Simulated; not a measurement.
# Hf8O16, r2SCAN +U: a self-consistent calculation at fixed positions

Program: an electronic-structure code (development build), plane waves with its own PAW datasets. The cell is a crystal's, with a point defect. It was generated, and needn't be a real material.

## Input

Lengths are in Å, energies in eV and positions fractional. Keys for the starting density, mixing and convergence are left out.

```yaml
crystal:
  lattice:
    - [0.0, 5.03220196, 5.03220196]
    - [5.03220196, 0.0, 5.03220196]
    - [5.03220196, 5.03220196, 0.0]
  atoms:
    - { symbol: Hf, position: [0.007932567, 0.007932567, 0.007932567] }
    - { symbol: Hf, position: [0.007932567, 0.007932567, 0.4762023] }
    - { symbol: Hf, position: [0.007932567, 0.4762023, 0.007932567] }
    - { symbol: Hf, position: [0.0, 0.5, 0.5] }
    - { symbol: Hf, position: [0.4762023, 0.007932567, 0.007932567] }
    - { symbol: Hf, position: [0.5, 0.0, 0.5] }
    - { symbol: Hf, position: [0.5, 0.5, 0.0] }
    - { symbol: Hf, position: [0.5, 0.5, 0.5] }
    - { symbol: O, position: [0.125, 0.125, 0.125] }
    - { symbol: O, position: [0.125, 0.125, 0.625] }
    - { symbol: O, position: [0.125, 0.625, 0.125] }
    - { symbol: O, position: [0.125, 0.625, 0.625] }
    - { symbol: O, position: [0.625, 0.125, 0.125] }
    - { symbol: O, position: [0.625, 0.125, 0.625] }
    - { symbol: O, position: [0.625, 0.625, 0.125] }
    - { symbol: O, position: [0.625, 0.625, 0.625] }
    - { symbol: O, position: [0.375, 0.375, 0.375] }
    - { symbol: O, position: [0.375, 0.375, 0.875] }
    - { symbol: O, position: [0.375, 0.875, 0.375] }
    - { symbol: O, position: [0.375, 0.875, 0.875] }
    - { symbol: O, position: [0.875, 0.375, 0.375] }
    - { symbol: O, position: [0.875, 0.375, 0.875] }
    - { symbol: O, position: [0.875, 0.875, 0.375] }
    - { symbol: O, position: [0.875, 0.875, 0.875], spin: 1.0 }
kpoints:
  mp_grid: { grid: [3, 3, 3], shift: [0.0, 0.0, 0.0] }
magnetization:
  spin_polarized: true
scf:
  occupations: { method: gaussian, width: 0.0363 }
hamiltonian:
  pseudopotentials: { kind: paw }
  xc: r2scan
  hubbard:
    projectors: all-electron-ortho-atomic
    sites: [{ species: O, l: p, u_eff: 8.15 }]
basis:
  ecutwfc: 500
total_charge: 1
```

## Result

- Free energy: -134974.4866 eV per cell, -5623.9369 eV per atom (its zero depends on the PAW datasets)
- Energy extrapolated to zero smearing: -134974.4866 eV per cell
- Valence electrons: 303
- k-points at the start of the run: 14 (the crystal's symmetry wasn't imposed)
- Spin: collinear

Electrons near each atom are the smooth valence density's integral over a sphere (radii in Å: Hf 1.40, O 0.95). The spheres may overlap, only waves up to 11 Å⁻¹ are summed, and the values aren't ionic charges. The spin moments are the program's own, from other spheres that don't overlap.

| Atom | Electrons | Spin moment, μB |
|---|---|---|
| Hf 1 | 24.02 | 0.00 |
| Hf 2 | 24.02 | 0.00 |
| Hf 3 | 24.02 | 0.00 |
| Hf 4 | 23.94 | 0.00 |
| Hf 5 | 24.02 | 0.00 |
| Hf 6 | 23.94 | 0.00 |
| Hf 7 | 23.94 | 0.00 |
| Hf 8 | 23.94 | 0.00 |
| O 9 | 6.12 | 0.01 |
| O 10 | 5.96 | 0.00 |
| O 11 | 5.96 | 0.00 |
| O 12 | 5.95 | 0.05 |
| O 13 | 5.95 | 0.05 |
| O 14 | 5.96 | 0.00 |
| O 15 | 5.96 | 0.00 |
| O 16 | 5.98 | 0.00 |
| O 17 | 5.98 | 0.01 |
| O 18 | 5.99 | 0.00 |
| O 19 | 5.99 | 0.00 |
| O 20 | 5.99 | 0.00 |
| O 21 | 5.99 | 0.00 |
| O 22 | 5.99 | 0.00 |
| O 23 | 5.99 | 0.00 |
| O 24 | 5.61 | 0.84 |

Long-wave Fourier components of the smooth valence density, as its integral over the cell times exp(-iG·r), in electrons:

| h k l | d, Å | Re | Im |
|---|---|---|---|
| 0 0 1 | 5.811 | -0.06 | -6.80 |
| 0 1 0 | 5.811 | -0.06 | -6.80 |
| 1 0 0 | 5.811 | -0.06 | -6.80 |
| 1 1 1 | 5.811 | 0.06 | -6.80 |
| 0 1 1 | 5.032 | 0.00 | -8.64 |
| 1 0 1 | 5.032 | 0.00 | -8.77 |
| 1 1 0 | 5.032 | 0.00 | -8.77 |
| 1 2 1 | 3.558 | -0.48 | 0.00 |
| 2 1 1 | 3.558 | -0.34 | 0.00 |
| 0 1 -1 | 3.558 | 0.34 | 0.00 |
| 1 0 -1 | 3.558 | 0.48 | 0.00 |
| 1 1 2 | 3.558 | -0.48 | 0.00 |
| 1 -1 0 | 3.558 | 0.48 | 0.00 |
| 1 2 2 | 3.034 | -0.75 | 1.87 |

This state isn't known to be the ground state.
